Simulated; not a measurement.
# LaRu2Si2, r2SCAN: a self-consistent calculation at fixed positions

Program: an electronic-structure code (development build), plane waves with its own PAW datasets. The cell is a known structure type with other elements put in, at an estimated volume. It was generated, and needn't be a real material.

## Input

Lengths are in Å, energies in eV and positions fractional. Keys for the starting density, mixing and convergence are left out.

```yaml
crystal:
  lattice:
    - [0.0, 3.97274285, 0.0]
    - [3.97274285, 0.0, 0.0]
    - [1.98637142, 1.98637142, -5.07272209]
  atoms:
    - { symbol: La, position: [0.0, 0.0, 0.0] }
    - { symbol: Ru, position: [0.75, 0.25, 0.5] }
    - { symbol: Ru, position: [0.25, 0.75, 0.5] }
    - { symbol: Si, position: [0.375, 0.375, 0.25] }
    - { symbol: Si, position: [0.625, 0.625, 0.75] }
kpoints:
  mp_grid: { grid: [5, 5, 4], shift: [0.0, 0.0, 0.0] }
magnetization:
  spin_polarized: false
scf:
  occupations: { method: cold, width: 0.2672 }
  lower_state_search: "off"
hamiltonian:
  pseudopotentials: { kind: paw }
  xc: r2scan
basis:
  ecutwfc: 500
```

## Result

- Free energy: -19328.1111 eV per cell, -3865.6222 eV per atom (its zero depends on the PAW datasets)
- Energy extrapolated to zero smearing: -19328.1154 eV per cell
- Valence electrons: 51
- k-points at the start of the run: 33
- Spin: not polarised

Electrons near each atom are the smooth valence density's integral over a sphere (radii in Å: La 1.40, Ru 1.40, Si 1.40). The spheres may overlap, only waves up to 11 Å⁻¹ are summed, and the values aren't ionic charges.

| Atom | Electrons |
|---|---|
| La 1 | 8.35 |
| Ru 2 | 15.64 |
| Ru 3 | 15.64 |
| Si 4 | 4.16 |
| Si 5 | 4.16 |

Long-wave Fourier components of the smooth valence density, as its integral over the cell times exp(-iG·r), in electrons:

| h k l | d, Å | Re | Im |
|---|---|---|---|
| 0 0 1 | 5.073 | -19.3 | 0.00 |
| 0 1 0 | 3.699 | 2.99 | 0.00 |
| 0 1 1 | 3.699 | 2.99 | 0.00 |
| 1 0 0 | 3.699 | 2.99 | 0.00 |
| 1 0 1 | 3.699 | 2.99 | 0.00 |
| 1 1 1 | 2.809 | -12.9 | 0.00 |
| 1 -1 0 | 2.809 | -12.9 | 0.00 |
| 0 1 2 | 2.575 | 3.90 | 0.00 |
| 0 1 -1 | 2.575 | 3.90 | 0.00 |
| 1 0 2 | 2.575 | 3.90 | 0.00 |
| 1 0 -1 | 2.575 | 3.90 | 0.00 |
| 0 0 2 | 2.536 | 17.7 | 0.00 |
| 1 1 0 | 2.458 | 18.2 | 0.00 |
| 1 1 2 | 2.458 | 18.2 | 0.00 |

This state isn't known to be the ground state.
